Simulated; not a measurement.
# BiCl, PBE: a self-consistent calculation at fixed positions

Program: an electronic-structure code (development build), plane waves with its own PAW datasets. The cell is a known structure type with other elements put in, at an estimated volume. It was generated, and needn't be a real material.

## Input

Lengths are in Å, energies in eV and positions fractional. Keys for the starting density, mixing and convergence are left out.

```yaml
crystal:
  lattice:
    - [3.850333, 0.0, 0.0]
    - [0.0, 3.850333, 0.0]
    - [0.0, 0.0, 3.850333]
  atoms:
    - { symbol: Bi, position: [0.0, 0.0, 0.0] }
    - { symbol: Cl, position: [0.5, 0.5, 0.5] }
kpoints:
  mp_grid: { grid: [5, 5, 5], shift: [0.5, 0.5, 0.5] }
magnetization:
  spin_polarized: false
scf:
  occupations: { method: fermi_dirac }
  lower_state_search: "off"
hamiltonian:
  pseudopotentials: { kind: paw }
  xc: pbe
basis:
  ecutwfc: 420
```

## Result

- Free energy: -13476.1522 eV per cell, -6738.0761 eV per atom (its zero depends on the PAW datasets)
- Energy extrapolated to zero smearing: -13476.1201 eV per cell
- Valence electrons: 22
- k-points at the start of the run: 10
- Spin: not polarised

Electrons near each atom are the smooth valence density's integral over a sphere (radii in Å: Bi 1.40, Cl 1.28). The spheres may overlap, only waves up to 11 Å⁻¹ are summed, and the values aren't ionic charges.

| Atom | Electrons |
|---|---|
| Bi 1 | 12.54 |
| Cl 2 | 6.10 |

Long-wave Fourier components of the smooth valence density, as its integral over the cell times exp(-iG·r), in electrons:

| h k l | d, Å | Re | Im |
|---|---|---|---|
| 0 0 1 | 3.850 | 5.12 | 0.00 |
| 0 1 0 | 3.850 | 5.12 | 0.00 |
| 1 0 0 | 3.850 | 5.12 | 0.00 |
| 0 1 1 | 2.723 | 9.99 | 0.00 |
| 0 1 -1 | 2.723 | 9.99 | 0.00 |
| 1 0 1 | 2.723 | 9.99 | 0.00 |
| 1 0 -1 | 2.723 | 9.99 | 0.00 |
| 1 1 0 | 2.723 | 9.99 | 0.00 |
| 1 -1 0 | 2.723 | 9.99 | 0.00 |
| 1 1 1 | 2.223 | 3.41 | 0.00 |
| 1 1 -1 | 2.223 | 3.41 | 0.00 |
| 1 -1 1 | 2.223 | 3.41 | 0.00 |
| 1 -1 -1 | 2.223 | 3.41 | 0.00 |
| 0 0 2 | 1.925 | 5.32 | 0.00 |

This state isn't known to be the ground state.
